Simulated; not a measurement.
# HoInCo2, BLYP: a self-consistent calculation at fixed positions

Program: an electronic-structure code (development build), plane waves with its own PAW datasets. The cell is a known structure type with other elements put in, then strained and with its atoms displaced. It was generated, and needn't be a real material.

## Input

Lengths are in Å, energies in eV and positions fractional. Keys for the starting density, mixing and convergence are left out.

```yaml
crystal:
  lattice:
    - [0.000667, 3.195992, 3.192229]
    - [3.212726, -0.001115, 3.194011]
    - [3.230139, 3.215187, -0.018528]
  atoms:
    - { symbol: Ho, position: [0.453103, 0.521403, 0.535795] }
    - { symbol: In, position: [0.009008, 0.990625, 0.992451] }
    - { symbol: Co, position: [0.260077, 0.240087, 0.264508] }
    - { symbol: Co, position: [0.744167, 0.748768, 0.7769] }
kpoints:
  mp_grid: { grid: [5, 5, 5], shift: [0.5, 0.5, 0.5] }
magnetization:
  spin_polarized: false
scf:
  occupations: { method: fermi_dirac }
  lower_state_search: "off"
hamiltonian:
  pseudopotentials: { kind: paw }
  xc: blyp
basis:
  ecutwfc: 420
```

## Result

- Free energy: -27221.3434 eV per cell, -6805.3358 eV per atom (its zero depends on the PAW datasets)
- Energy extrapolated to zero smearing: -27220.9794 eV per cell
- Valence electrons: 68
- k-points at the start of the run: 63
- Spin: not polarised

Electrons near each atom are the smooth valence density's integral over a sphere (radii in Å: Ho 1.40, In 1.40, Co 1.39). The spheres may overlap, only waves up to 11 Å⁻¹ are summed, and the values aren't ionic charges.

| Atom | Electrons |
|---|---|
| Ho 1 | 19.24 |
| In 2 | 11.72 |
| Co 3 | 16.60 |
| Co 4 | 16.61 |

Long-wave Fourier components of the smooth valence density, as its integral over the cell times exp(-iG·r), in electrons:

| h k l | d, Å | Re | Im |
|---|---|---|---|
| 0 0 1 | 3.728 | -5.08 | 3.75 |
| 0 1 0 | 3.701 | -5.64 | 2.63 |
| 1 1 1 | 3.699 | -6.96 | 1.49 |
| 1 0 0 | 3.698 | -7.27 | -4.98 |
| 0 1 1 | 3.221 | -4.70 | -1.68 |
| 1 0 1 | 3.206 | -3.69 | 4.68 |
| 1 1 0 | 3.202 | -4.11 | 1.72 |
| 1 1 2 | 2.279 | 36.6 | -7.57 |
| 1 0 -1 | 2.277 | 36.0 | 7.24 |
| 0 1 -1 | 2.273 | 37.3 | 4.54 |
| 1 -1 0 | 2.266 | 36.4 | 2.80 |
| 1 2 1 | 2.265 | 37.2 | -3.08 |
| 2 1 1 | 2.259 | 37.0 | -0.17 |
| 0 1 2 | 1.947 | -5.00 | 6.14 |

This state isn't known to be the ground state.
